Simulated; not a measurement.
# SRb, PBE: a self-consistent calculation at fixed positions

Program: an electronic-structure code (development build), plane waves with its own PAW datasets. The system is an isolated atom, molecule or cluster in a periodic box.

## Input

Lengths are in Å, energies in eV and positions fractional. Keys for the starting density, mixing and convergence are left out.

```yaml
crystal:
  lattice:
    - [11.823913, 0.0, 0.0]
    - [0.0, 8.820764, 0.0]
    - [0.0, 0.0, 8.931042]
  atoms:
    - { symbol: S, position: [0.115507, 0.494742, 0.48803] }
    - { symbol: Rb, position: [0.833139, 0.744734, 0.352056] }
kpoints:
  mp_grid: { grid: [1, 1, 1], shift: [0.0, 0.0, 0.0] }
magnetization:
  spin_polarized: false
scf:
  occupations: { method: fermi_dirac }
  lower_state_search: "off"
hamiltonian:
  pseudopotentials: { kind: paw }
  xc: pbe
basis:
  ecutwfc: 420
```

## Result

- Free energy: -4167.4614 eV per cell, -2083.7307 eV per atom (its zero depends on the PAW datasets)
- Energy extrapolated to zero smearing: -4167.3326 eV per cell
- Valence electrons: 15
- k-points at the start of the run: 1
- Spin: not polarised

Electrons near each atom are the smooth valence density's integral over a sphere (radii in Å: S 1.32, Rb 1.40). The spheres may overlap, only waves up to 11 Å⁻¹ are summed, and the values aren't ionic charges.

| Atom | Electrons |
|---|---|
| S 1 | 4.91 |
| Rb 2 | 7.40 |

Long-wave Fourier components of the smooth valence density, as its integral over the cell times exp(-iG·r), in electrons:

| h k l | d, Å | Re | Im |
|---|---|---|---|
| 1 0 0 | 11.824 | 8.70 | 2.64 |
| 0 0 1 | 8.931 | -10.5 | -6.54 |
| 0 1 0 | 8.821 | -6.26 | 7.38 |
| 1 0 1 | 7.127 | -1.66 | -3.32 |
| 1 0 -1 | 7.127 | -11.1 | 3.14 |
| 1 1 0 | 7.070 | -10.7 | 6.94 |
| 1 -1 0 | 7.070 | 1.98 | -0.06 |
| 0 1 1 | 6.276 | 11.0 | -3.42 |
| 0 1 -1 | 6.276 | -0.13 | -4.64 |
| 2 0 0 | 5.912 | -2.71 | 0.85 |
| 1 1 1 | 5.543 | 10.1 | 0.01 |
| 1 1 -1 | 5.543 | 4.61 | -10.1 |
| 1 -1 1 | 5.543 | -2.29 | -5.46 |
| 1 -1 -1 | 5.543 | 2.81 | 3.02 |

This state isn't known to be the ground state.
